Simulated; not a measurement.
# Si2Ir2La, PBE: a self-consistent calculation at fixed positions

Program: an electronic-structure code (development build), plane waves with its own PAW datasets. The cell matches entry 1539359 of the Crystallography Open Database, at 0.993 times its volume per atom.

## Input

Lengths are in Å, energies in eV and positions fractional. Keys for the starting density, mixing and convergence are left out.

```yaml
crystal:
  lattice:
    - [0.0, 4.084664, 0.0]
    - [4.084664, 0.0, 0.0]
    - [2.042332, 2.042332, -5.112315]
  atoms:
    - { symbol: Si, position: [0.373, 0.373, 0.254] }
    - { symbol: Si, position: [0.627, 0.627, 0.746] }
    - { symbol: Ir, position: [0.75, 0.25, 0.5] }
    - { symbol: Ir, position: [0.25, 0.75, 0.5] }
    - { symbol: La, position: [0.0, 0.0, 0.0] }
kpoints:
  mp_grid: { grid: [5, 5, 4], shift: [0.5, 0.5, 0.0] }
magnetization:
  spin_polarized: false
scf:
  occupations: { method: fermi_dirac }
  lower_state_search: "off"
hamiltonian:
  pseudopotentials: { kind: paw }
  xc: pbe
basis:
  ecutwfc: 420
```

## Result

- Free energy: -31397.4659 eV per cell, -6279.4932 eV per atom (its zero depends on the PAW datasets)
- Energy extrapolated to zero smearing: -31397.4357 eV per cell
- Valence electrons: 53
- k-points at the start of the run: 33
- Spin: not polarised

Electrons near each atom are the smooth valence density's integral over a sphere (radii in Å: Si 1.40, Ir 1.40, La 1.40). The spheres may overlap, only waves up to 11 Å⁻¹ are summed, and the values aren't ionic charges.

| Atom | Electrons |
|---|---|
| Si 1 | 4.03 |
| Si 2 | 4.03 |
| Ir 3 | 16.29 |
| Ir 4 | 16.29 |
| La 5 | 8.30 |

Long-wave Fourier components of the smooth valence density, as its integral over the cell times exp(-iG·r), in electrons:

| h k l | d, Å | Re | Im |
|---|---|---|---|
| 0 0 1 | 5.112 | -20.6 | 0.00 |
| 0 1 0 | 3.793 | 3.13 | 0.00 |
| 0 1 1 | 3.793 | 3.13 | 0.00 |
| 1 0 0 | 3.793 | 3.13 | 0.00 |
| 1 0 1 | 3.793 | 3.13 | 0.00 |
| 1 1 1 | 2.888 | -13.6 | 0.00 |
| 1 -1 0 | 2.888 | -13.6 | 0.00 |
| 0 1 2 | 2.617 | 4.06 | 0.00 |
| 0 1 -1 | 2.617 | 4.06 | 0.00 |
| 1 0 2 | 2.617 | 4.06 | 0.00 |
| 1 0 -1 | 2.617 | 4.06 | 0.00 |
| 0 0 2 | 2.556 | 18.1 | 0.00 |
| 1 1 0 | 2.515 | 19.0 | 0.00 |
| 1 1 2 | 2.515 | 19.0 | 0.00 |

This state isn't known to be the ground state.
